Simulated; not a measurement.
# Li3Au, PBE: a self-consistent calculation at fixed positions

Program: an electronic-structure code (development build), plane waves with its own PAW datasets. The cell is strained, with displaced atoms. It was generated, and needn't be a real material.

## Input

Lengths are in Å, energies in eV and positions fractional. Keys for the starting density, mixing and convergence are left out.

```yaml
crystal:
  lattice:
    - [0.065841, 3.33606, 3.228499]
    - [3.263033, -0.035054, 3.329394]
    - [3.162581, 3.336504, 0.065398]
  atoms:
    - { symbol: Li, position: [0.266026, 0.289041, 0.242031] }
    - { symbol: Li, position: [0.729964, 0.758546, 0.773198] }
    - { symbol: Li, position: [0.525399, 0.475778, 0.477538] }
    - { symbol: Au, position: [0.996524, 0.057193, 0.962556] }
kpoints:
  mp_grid: { grid: [5, 5, 5], shift: [0.0, 0.0, 0.5] }
magnetization:
  spin_polarized: false
scf:
  occupations: { method: fermi_dirac }
  lower_state_search: "off"
hamiltonian:
  pseudopotentials: { kind: paw }
  xc: pbe
basis:
  ecutwfc: 420
```

## Result

- Free energy: -13764.8739 eV per cell, -3441.2185 eV per atom (its zero depends on the PAW datasets)
- Energy extrapolated to zero smearing: -13764.8506 eV per cell
- Valence electrons: 28
- k-points at the start of the run: 63
- Spin: not polarised

Electrons near each atom are the smooth valence density's integral over a sphere (radii in Å: Li 1.40, Au 1.40). The spheres may overlap, only waves up to 11 Å⁻¹ are summed, and the values aren't ionic charges.

| Atom | Electrons |
|---|---|
| Li 1 | 2.71 |
| Li 2 | 2.69 |
| Li 3 | 2.55 |
| Au 4 | 17.77 |

Long-wave Fourier components of the smooth valence density, as its integral over the cell times exp(-iG·r), in electrons:

| h k l | d, Å | Re | Im |
|---|---|---|---|
| 0 1 0 | 3.854 | 10.7 | -5.23 |
| 1 1 1 | 3.801 | 12.3 | -1.79 |
| 1 0 0 | 3.694 | 11.2 | 0.62 |
| 0 0 1 | 3.694 | 11.7 | 2.92 |
| 1 0 1 | 3.353 | 10.4 | 3.38 |
| 1 1 0 | 3.243 | 9.95 | -3.65 |
| 0 1 1 | 3.177 | 10.2 | -0.26 |
| 0 1 -1 | 2.343 | 12.1 | -5.28 |
| 1 2 1 | 2.330 | 12.4 | -4.52 |
| 2 1 1 | 2.319 | 13.4 | -1.28 |
| 1 -1 0 | 2.318 | 12.8 | 3.29 |
| 1 1 2 | 2.295 | 13.2 | 0.84 |
| 1 0 -1 | 2.213 | 12.6 | -2.01 |
| 1 -1 1 | 2.028 | 4.59 | 4.45 |

This state isn't known to be the ground state.
